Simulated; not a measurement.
# NiSi3P4, a composed functional: a self-consistent calculation at fixed positions

Program: an electronic-structure code (development build), plane waves with its own PAW datasets. The cell matches entry 1535789 of the Crystallography Open Database, at 0.987 times its volume per atom.

## Input

Lengths are in Å, energies in eV and positions fractional. Keys for the starting density, mixing and convergence are left out.

```yaml
crystal:
  lattice:
    - [0.0, 5.137101, 0.0]
    - [5.137101, 0.0, 0.0]
    - [2.568551, 2.568551, -5.152234]
  atoms:
    - { symbol: Ni, position: [0.0, 0.0, 0.0] }
    - { symbol: Si, position: [0.5, 0.5, 0.0] }
    - { symbol: P, position: [0.6386, 0.1242, 0.2372] }
    - { symbol: P, position: [0.8758, 0.8758, 0.7628] }
    - { symbol: P, position: [0.1242, 0.6386, 0.2372] }
    - { symbol: P, position: [0.3614, 0.3614, 0.7628] }
    - { symbol: Si, position: [0.25, 0.75, 0.5] }
    - { symbol: Si, position: [0.75, 0.25, 0.5] }
kpoints:
  mp_grid: { grid: [4, 4, 4], shift: [0.0, 0.0, 0.5] }
magnetization:
  spin_polarized: false
scf:
  occupations: { method: methfessel_paxton, width: 0.0322 }
  lower_state_search: "off"
hamiltonian:
  pseudopotentials: { kind: paw }
  xc:
    exchange: { pbe: { weight: 1.0, kappa: 0.859, mu: 0.1251 } }
    correlation: lda
basis:
  ecutwfc: 420
```

## Result

- Free energy: -10748.7946 eV per cell, -1343.5993 eV per atom (its zero depends on the PAW datasets)
- Energy extrapolated to zero smearing: -10748.7946 eV per cell
- Valence electrons: 50
- k-points at the start of the run: 11
- Spin: not polarised

Electrons near each atom are the smooth valence density's integral over a sphere (radii in Å: Ni 1.38, Si 1.40, P 1.39). The spheres may overlap, only waves up to 11 Å⁻¹ are summed, and the values aren't ionic charges.

| Atom | Electrons |
|---|---|
| Ni 1 | 18.41 |
| Si 2 | 3.85 |
| P 3 | 5.06 |
| P 4 | 5.06 |
| P 5 | 5.06 |
| P 6 | 5.06 |
| Si 7 | 3.71 |
| Si 8 | 3.71 |

Long-wave Fourier components of the smooth valence density, as its integral over the cell times exp(-iG·r), in electrons:

| h k l | d, Å | Re | Im |
|---|---|---|---|
| 0 0 1 | 5.152 | 14.9 | 0.00 |
| 0 1 0 | 4.598 | 14.1 | 0.00 |
| 1 0 0 | 4.598 | 14.1 | 0.00 |
| 0 1 1 | 4.598 | 14.1 | 0.00 |
| 1 0 1 | 4.598 | 14.1 | 0.00 |
| 1 1 1 | 3.632 | 13.3 | 0.00 |
| 1 -1 0 | 3.632 | 13.3 | 0.00 |
| 1 1 0 | 2.969 | 16.7 | 7.13 |
| 1 1 2 | 2.969 | 16.7 | -7.13 |
| 1 -1 1 | 2.969 | 16.7 | 7.13 |
| 1 -1 -1 | 2.969 | 16.7 | -7.13 |
| 0 1 2 | 2.855 | 12.3 | 0.00 |
| 0 1 -1 | 2.855 | 12.3 | 0.00 |
| 1 0 2 | 2.855 | 12.3 | 0.00 |

This state isn't known to be the ground state.
